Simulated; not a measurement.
# Li4F8Cs4, PBE: a self-consistent calculation at fixed positions

Program: an electronic-structure code (development build), plane waves with its own PAW datasets. The cell is a known structure type with other elements put in, at an estimated volume. It was generated, and needn't be a real material.

## Input

Lengths are in Å, energies in eV and positions fractional. Keys for the starting density, mixing and convergence are left out.

```yaml
crystal:
  lattice:
    - [5.964458, 0.0, 0.0]
    - [2.982229, -5.708692, 0.0]
    - [0.688256, 0.0, -8.011771]
  atoms:
    - { symbol: Li, position: [0.406, 0.618, 0.649] }
    - { symbol: Li, position: [0.976, 0.618, 0.851] }
    - { symbol: Li, position: [0.594, 0.382, 0.351] }
    - { symbol: Li, position: [0.024, 0.382, 0.149] }
    - { symbol: F, position: [0.682, 0.636, 0.75] }
    - { symbol: F, position: [0.318, 0.364, 0.25] }
    - { symbol: Cs, position: [0.6754, 0.179, 0.9287] }
    - { symbol: Cs, position: [0.1456, 0.179, 0.5713] }
    - { symbol: Cs, position: [0.3246, 0.821, 0.0713] }
    - { symbol: Cs, position: [0.8544, 0.821, 0.4287] }
    - { symbol: F, position: [0.116, 0.768, 0.75] }
    - { symbol: F, position: [0.884, 0.232, 0.25] }
    - { symbol: F, position: [0.581, 0.276, 0.584] }
    - { symbol: F, position: [0.143, 0.276, 0.916] }
    - { symbol: F, position: [0.419, 0.724, 0.416] }
    - { symbol: F, position: [0.857, 0.724, 0.084] }
kpoints:
  mp_grid: { grid: [4, 3, 3], shift: [0.5, 0.5, 0.0] }
magnetization:
  spin_polarized: false
scf:
  occupations: { method: fermi_dirac }
  lower_state_search: "off"
hamiltonian:
  pseudopotentials: { kind: paw }
  xc: pbe
basis:
  ecutwfc: 420
```

## Result

- Free energy: -29990.4668 eV per cell, -1874.4042 eV per atom (its zero depends on the PAW datasets)
- Energy extrapolated to zero smearing: -29990.4668 eV per cell
- Valence electrons: 104
- k-points at the start of the run: 18
- Spin: not polarised

Electrons near each atom are the smooth valence density's integral over a sphere (radii in Å: Li 1.40, F 0.96, Cs 1.40). The spheres may overlap, only waves up to 11 Å⁻¹ are summed, and the values aren't ionic charges.

| Atom | Electrons |
|---|---|
| Li 1 | 4.12 |
| Li 2 | 4.12 |
| Li 3 | 4.12 |
| Li 4 | 4.12 |
| F 5 | 6.69 |
| F 6 | 6.69 |
| Cs 7 | 6.72 |
| Cs 8 | 6.72 |
| Cs 9 | 6.72 |
| Cs 10 | 6.72 |
| F 11 | 6.76 |
| F 12 | 6.76 |
| F 13 | 6.70 |
| F 14 | 6.70 |
| F 15 | 6.70 |
| F 16 | 6.70 |

Long-wave Fourier components of the smooth valence density, as its integral over the cell times exp(-iG·r), in electrons:

| h k l | d, Å | Re | Im |
|---|---|---|---|
| 0 1 0 | 5.709 | -7.82 | 0.00 |
| 1 0 0 | 5.271 | 3.72 | 0.00 |
| 1 1 0 | 5.271 | 3.72 | 0.00 |
| 0 1 1 | 4.649 | -6.14 | 0.00 |
| 0 1 -1 | 4.649 | 6.14 | 0.00 |
| 1 0 1 | 4.566 | 11.0 | 0.00 |
| 1 1 1 | 4.566 | -11.0 | 0.00 |
| 1 0 -1 | 4.258 | 11.9 | 0.00 |
| 1 1 -1 | 4.258 | -11.9 | 0.00 |
| 0 0 2 | 4.006 | -3.46 | 0.00 |
| 1 0 2 | 3.313 | -3.96 | 0.00 |
| 1 1 2 | 3.313 | -3.96 | 0.00 |
| 0 1 2 | 3.279 | 10.0 | 0.00 |
| 0 1 -2 | 3.279 | 10.0 | 0.00 |

This state isn't known to be the ground state.
